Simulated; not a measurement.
# GaCl3, PBE: a self-consistent calculation at fixed positions

Program: an electronic-structure code (development build), plane waves with its own PAW datasets. The system is an isolated atom, molecule or cluster in a periodic box.

## Input

Lengths are in Å, energies in eV and positions fractional. Keys for the starting density, mixing and convergence are left out.

```yaml
crystal:
  lattice:
    - [14.799868, 0.0, 0.0]
    - [0.0, 14.799868, 0.0]
    - [0.0, 0.0, 14.799868]
  atoms:
    - { symbol: Ga, position: [0.5, 0.5, 0.5] }
    - { symbol: Cl, position: [0.643566472, 0.5, 0.5] }
    - { symbol: Cl, position: [0.428216764, 0.624332212, 0.5] }
    - { symbol: Cl, position: [0.428216764, 0.375667788, 0.5] }
kpoints:
  mp_grid: { grid: [1, 1, 1], shift: [0.0, 0.0, 0.0] }
magnetization:
  spin_polarized: false
scf:
  occupations: { method: cold, width: 0.1265 }
  lower_state_search: "off"
hamiltonian:
  pseudopotentials: { kind: paw }
  xc: pbe
total_charge: 1
basis:
  ecutwfc: 420
```

## Result

- Free energy: -7016.0717 eV per cell, -1754.0179 eV per atom (its zero depends on the PAW datasets)
- Energy extrapolated to zero smearing: -7016.0766 eV per cell
- Valence electrons: 33
- k-points at the start of the run: 1
- Spin: not polarised

Electrons near each atom are the smooth valence density's integral over a sphere (radii in Å: Ga 1.40, Cl 1.28). The spheres may overlap, only waves up to 11 Å⁻¹ are summed, and the values aren't ionic charges.

| Atom | Electrons |
|---|---|
| Ga 1 | 12.36 |
| Cl 2 | 6.07 |
| Cl 3 | 6.07 |
| Cl 4 | 6.07 |

Long-wave Fourier components of the smooth valence density, as its integral over the cell times exp(-iG·r), in electrons:

| h k l | d, Å | Re | Im |
|---|---|---|---|
| 0 0 1 | 14.800 | -32.2 | 0.00 |
| 0 1 0 | 14.800 | -28.4 | 0.00 |
| 1 0 0 | 14.800 | -28.4 | -0.56 |
| 0 1 1 | 10.465 | 27.7 | 0.00 |
| 0 1 -1 | 10.465 | 27.7 | 0.00 |
| 1 0 1 | 10.465 | 27.7 | 0.55 |
| 1 0 -1 | 10.465 | 27.7 | 0.55 |
| 1 1 0 | 10.465 | 24.4 | -1.04 |
| 1 -1 0 | 10.465 | 24.4 | -1.04 |
| 1 1 1 | 8.545 | -23.8 | 1.01 |
| 1 1 -1 | 8.545 | -23.8 | 1.01 |
| 1 -1 1 | 8.545 | -23.8 | 1.01 |
| 1 -1 -1 | 8.545 | -23.8 | 1.01 |
| 0 0 2 | 7.400 | 30.0 | 0.00 |

This state isn't known to be the ground state.
